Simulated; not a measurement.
# Cd2F4, a composed functional: a self-consistent calculation at fixed positions

Program: an electronic-structure code (development build), plane waves with its own PAW datasets. The cell is strained, with displaced atoms. It was generated, and needn't be a real material.

## Input

Lengths are in Å, energies in eV and positions fractional. Keys for the starting density, mixing and convergence are left out.

```yaml
crystal:
  lattice:
    - [-2.769232, 5.388058, 2.837997]
    - [2.772926, -0.001783, 2.845258]
    - [2.737583, 2.661424, 0.033561]
  atoms:
    - { symbol: Cd, position: [0.997305, 0.027183, 0.000195] }
    - { symbol: Cd, position: [0.478254, 0.456165, 0.099652] }
    - { symbol: F, position: [0.129378, 0.382026, 0.298463] }
    - { symbol: F, position: [0.606903, 0.869556, 0.256412] }
    - { symbol: F, position: [0.388096, 0.163547, 0.714034] }
    - { symbol: F, position: [0.86337, 0.582867, 0.725424] }
kpoints:
  mp_grid: { grid: [3, 5, 6], shift: [0.0, 0.5, 0.0] }
magnetization:
  spin_polarized: false
scf:
  occupations: { method: cold, width: 0.0224 }
  lower_state_search: "off"
hamiltonian:
  pseudopotentials: { kind: paw }
  xc: { exchange: r2scan, correlation: pbe }
basis:
  ecutwfc: 500
```

## Result

- Free energy: -19777.1897 eV per cell, -3296.1983 eV per atom (its zero depends on the PAW datasets)
- Energy extrapolated to zero smearing: -19777.1897 eV per cell
- Valence electrons: 68
- k-points at the start of the run: 46
- Spin: not polarised

Electrons near each atom are the smooth valence density's integral over a sphere (radii in Å: Cd 1.40, F 0.96). The spheres may overlap, only waves up to 11 Å⁻¹ are summed, and the values aren't ionic charges.

| Atom | Electrons |
|---|---|
| Cd 1 | 18.43 |
| Cd 2 | 18.73 |
| F 3 | 6.75 |
| F 4 | 6.74 |
| F 5 | 6.80 |
| F 6 | 6.73 |

Long-wave Fourier components of the smooth valence density, as its integral over the cell times exp(-iG·r), in electrons:

| h k l | d, Å | Re | Im |
|---|---|---|---|
| 1 0 0 | 6.375 | -1.28 | -2.05 |
| 0 1 0 | 3.389 | -2.06 | -8.14 |
| 0 1 1 | 3.324 | 4.40 | 2.20 |
| 1 0 1 | 3.229 | -0.05 | 8.27 |
| 1 -1 0 | 3.192 | 26.8 | 0.83 |
| 1 1 1 | 3.188 | 31.1 | -4.83 |
| 2 0 0 | 3.188 | 28.5 | 4.25 |
| 0 0 1 | 3.138 | 21.0 | -8.06 |
| 1 1 0 | 2.826 | 3.80 | 2.72 |
| 1 -1 -1 | 2.754 | 3.21 | 8.19 |
| 2 0 1 | 2.678 | 4.05 | -4.90 |
| 2 1 1 | 2.536 | 3.88 | -0.10 |
| 1 0 -1 | 2.529 | 3.69 | -7.06 |
| 2 -1 0 | 2.512 | -0.18 | 1.07 |

This state isn't known to be the ground state.
